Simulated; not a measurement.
# K3Ge2As4, PBE: a self-consistent calculation at fixed positions

Program: an electronic-structure code (development build), plane waves with its own PAW datasets. The cell is a crystal's, with a point defect. It was generated, and needn't be a real material.

## Input

Lengths are in Å, energies in eV and positions fractional. Keys for the starting density, mixing and convergence are left out.

```yaml
crystal:
  lattice:
    - [-0.000641, 0.000153, 6.556752]
    - [6.656535, -3.519508, 3.277644]
    - [6.656853, 3.518899, -3.278944]
  atoms:
    - { symbol: K, position: [0.351107, 0.00073, 0.717528] }
    - { symbol: K, position: [0.160837, 0.704415, 0.998437] }
    - { symbol: K, position: [0.851189, 0.295015, 0.992608] }
    - { symbol: Ge, position: [0.283112, 0.487274, 0.512045] }
    - { symbol: Ge, position: [0.726427, 0.517929, 0.48458] }
    - { symbol: As, position: [0.304063, 0.792337, 0.427554] }
    - { symbol: As, position: [0.680484, 0.218548, 0.576162] }
    - { symbol: As, position: [0.171641, 0.43376, 0.776271] }
    - { symbol: As, position: [0.835917, 0.578697, 0.219063] }
kpoints:
  mp_grid: { grid: [4, 3, 3], shift: [0.5, 0.0, 0.0] }
magnetization:
  spin_polarized: false
scf:
  occupations: { method: methfessel_paxton, width: 0.1676 }
  lower_state_search: "off"
hamiltonian:
  pseudopotentials: { kind: paw }
  xc: pbe
basis:
  ecutwfc: 420
```

## Result

- Free energy: -32629.7771 eV per cell, -3625.5308 eV per atom (its zero depends on the PAW datasets)
- Energy extrapolated to zero smearing: -32629.7768 eV per cell
- Valence electrons: 115
- k-points at the start of the run: 18
- Spin: not polarised

Electrons near each atom are the smooth valence density's integral over a sphere (radii in Å: K 1.40, Ge 1.40, As 1.40). The spheres may overlap, only waves up to 11 Å⁻¹ are summed, and the values aren't ionic charges.

| Atom | Electrons |
|---|---|
| K 1 | 7.83 |
| K 2 | 7.83 |
| K 3 | 7.82 |
| Ge 4 | 13.08 |
| Ge 5 | 12.94 |
| As 6 | 14.01 |
| As 7 | 14.10 |
| As 8 | 13.99 |
| As 9 | 14.02 |

Long-wave Fourier components of the smooth valence density, as its integral over the cell times exp(-iG·r), in electrons:

| h k l | d, Å | Re | Im |
|---|---|---|---|
| 0 1 1 | 6.657 | 33.8 | 6.71 |
| 0 1 0 | 6.223 | -39.8 | 1.06 |
| 0 0 1 | 6.222 | -30.9 | 7.79 |
| 1 0 -1 | 5.883 | 5.46 | 6.82 |
| 1 1 0 | 5.882 | 6.67 | -4.61 |
| 1 0 0 | 4.798 | 2.34 | -6.32 |
| 1 1 -1 | 4.798 | 2.47 | 3.37 |
| 1 -1 -1 | 3.893 | 21.9 | 7.17 |
| 1 0 -2 | 3.892 | -28.2 | 1.71 |
| 1 2 0 | 3.892 | 25.9 | -7.18 |
| 1 1 1 | 3.892 | -29.6 | -1.76 |
| 0 2 1 | 3.754 | -24.9 | 5.09 |
| 0 1 2 | 3.754 | -21.6 | -1.94 |
| 1 -1 -2 | 3.675 | -4.88 | 2.75 |

This state isn't known to be the ground state.
